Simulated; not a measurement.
# YbSe, PBE: a self-consistent calculation at fixed positions

Program: an electronic-structure code (development build), plane waves with its own PAW datasets. The cell is strained, with displaced atoms. It was generated, and needn't be a real material.

## Input

Lengths are in Å, energies in eV and positions fractional. Keys for the starting density, mixing and convergence are left out.

```yaml
crystal:
  lattice:
    - [0.016921, 2.982048, 2.894374]
    - [2.927282, 0.015494, 2.895801]
    - [2.917986, 2.974179, 0.02479]
  atoms:
    - { symbol: Yb, position: [0.953726, 0.034433, 0.999223] }
    - { symbol: Se, position: [0.474883, 0.539524, 0.507522] }
kpoints:
  mp_grid: { grid: [5, 5, 5], shift: [0.0, 0.0, 0.0] }
magnetization:
  spin_polarized: false
scf:
  occupations: { method: cold, width: 0.1596 }
  lower_state_search: "off"
hamiltonian:
  pseudopotentials: { kind: paw }
  xc: pbe
basis:
  ecutwfc: 420
```

## Result

- Free energy: -19267.7814 eV per cell, -9633.8907 eV per atom (its zero depends on the PAW datasets)
- Energy extrapolated to zero smearing: -19267.8531 eV per cell
- Valence electrons: 40
- k-points at the start of the run: 63
- Spin: not polarised

Electrons near each atom are the smooth valence density's integral over a sphere (radii in Å: Yb 1.40, Se 1.40). The spheres may overlap, only waves up to 11 Å⁻¹ are summed, and the values aren't ionic charges.

| Atom | Electrons |
|---|---|
| Yb 1 | 22.08 |
| Se 2 | 15.18 |

Long-wave Fourier components of the smooth valence density, as its integral over the cell times exp(-iG·r), in electrons:

| h k l | d, Å | Re | Im |
|---|---|---|---|
| 1 1 1 | 3.396 | 5.88 | 3.03 |
| 0 1 0 | 3.372 | 5.76 | -0.88 |
| 1 0 0 | 3.369 | 5.22 | 3.20 |
| 0 0 1 | 3.357 | 5.81 | 0.64 |
| 1 0 1 | 2.970 | 26.5 | 5.97 |
| 0 1 1 | 2.914 | 26.1 | -6.53 |
| 1 1 0 | 2.882 | 26.6 | 0.23 |
| 1 1 2 | 2.083 | 20.4 | -0.44 |
| 1 -1 0 | 2.078 | 18.3 | 9.22 |
| 2 1 1 | 2.077 | 19.6 | 4.66 |
| 0 1 -1 | 2.060 | 19.9 | -4.30 |
| 1 2 1 | 2.059 | 19.6 | -4.69 |
| 1 0 -1 | 2.040 | 19.4 | 5.05 |
| 2 1 2 | 1.790 | 2.91 | 4.04 |

This state isn't known to be the ground state.
